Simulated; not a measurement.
# CdTiN3, r2SCAN with spin-orbit coupling: a self-consistent calculation at fixed positions

Program: an electronic-structure code (development build), plane waves with its own PAW datasets. The cell is a known structure type with other elements put in, then strained and with its atoms displaced. It was generated, and needn't be a real material.

## Input

Lengths are in Å, energies in eV and positions fractional. Keys for the starting density, mixing and convergence are left out.

```yaml
crystal:
  lattice:
    - [3.901559, -0.053478, -0.042381]
    - [-0.053478, 3.763493, 0.048151]
    - [-0.042381, 0.048151, 3.853795]
  atoms:
    - { symbol: Cd, position: [0.964861, 0.995955, 0.007707] }
    - { symbol: Ti, position: [0.514322, 0.499877, 0.490137], spin: 1, spin_axis: [0.99985, -0.0137, -0.01086] }
    - { symbol: "N", position: [0.97367, 0.994803, 0.545682] }
    - { symbol: "N", position: [0.555185, 0.938368, 0.946894] }
    - { symbol: "N", position: [0.98249, 0.554336, 0.98666] }
kpoints:
  mp_grid: { grid: [5, 5, 5], shift: [0.0, 0.5, 0.5] }
magnetization:
  noncollinear: true
  spin_orbit: true
scf:
  occupations: { method: gaussian, width: 0.0922 }
hamiltonian:
  pseudopotentials: { kind: paw_fr }
  xc: r2scan
basis:
  ecutwfc: 500
```

## Result

- Free energy: -11903.8441 eV per cell, -2380.7688 eV per atom (its zero depends on the PAW datasets)
- Energy extrapolated to zero smearing: -11903.8393 eV per cell
- Valence electrons: 47
- k-points at the start of the run: 125
- Spin: spinor wavefunctions
- Total spin moment of the cell: about (-0.4, 0.0, 0.0) μB

Electrons near each atom are the smooth valence density's integral over a sphere (radii in Å: Cd 1.40, Ti 1.40, N 1.02). The spheres may overlap, only waves up to 11 Å⁻¹ are summed, and the values aren't ionic charges. The spin moments are the program's own, under a smooth weight round each atom that overlaps its neighbours', so an atom can show some of a neighbour's spin and they needn't add up to the total.

| Atom | Electrons | Spin moment (x, y, z), μB |
|---|---|---|
| Cd 1 | 21.27 | -0.18, 0.00, 0.00 |
| Ti 2 | 10.28 | 0.59, -0.01, -0.01 |
| N 3 | 4.95 | -0.35, 0.01, 0.00 |
| N 4 | 5.20 | -0.26, 0.00, 0.00 |
| N 5 | 5.12 | -0.41, 0.01, 0.01 |

Long-wave Fourier components of the smooth valence density, as its integral over the cell times exp(-iG·r), in electrons:

| h k l | d, Å | Re | Im |
|---|---|---|---|
| 1 0 0 | 3.900 | 10.7 | 6.63 |
| 0 0 1 | 3.852 | 10.7 | 1.54 |
| 0 1 0 | 3.761 | 10.6 | 3.35 |
| 1 0 -1 | 2.770 | 16.5 | 3.02 |
| 1 -1 0 | 2.745 | 16.7 | 3.00 |
| 0 1 1 | 2.725 | 15.2 | 3.72 |
| 1 0 1 | 2.712 | 15.6 | 2.83 |
| 1 1 0 | 2.671 | 15.2 | 3.46 |
| 0 1 -1 | 2.659 | 15.8 | 0.97 |
| 1 -1 -1 | 2.272 | -1.18 | 3.69 |
| 1 -1 1 | 2.201 | -1.96 | 1.74 |
| 1 1 1 | 2.198 | -2.30 | 1.87 |
| 1 1 -1 | 2.192 | -2.25 | 4.12 |
| 2 0 0 | 1.950 | 18.0 | 2.73 |

This state isn't known to be the ground state.
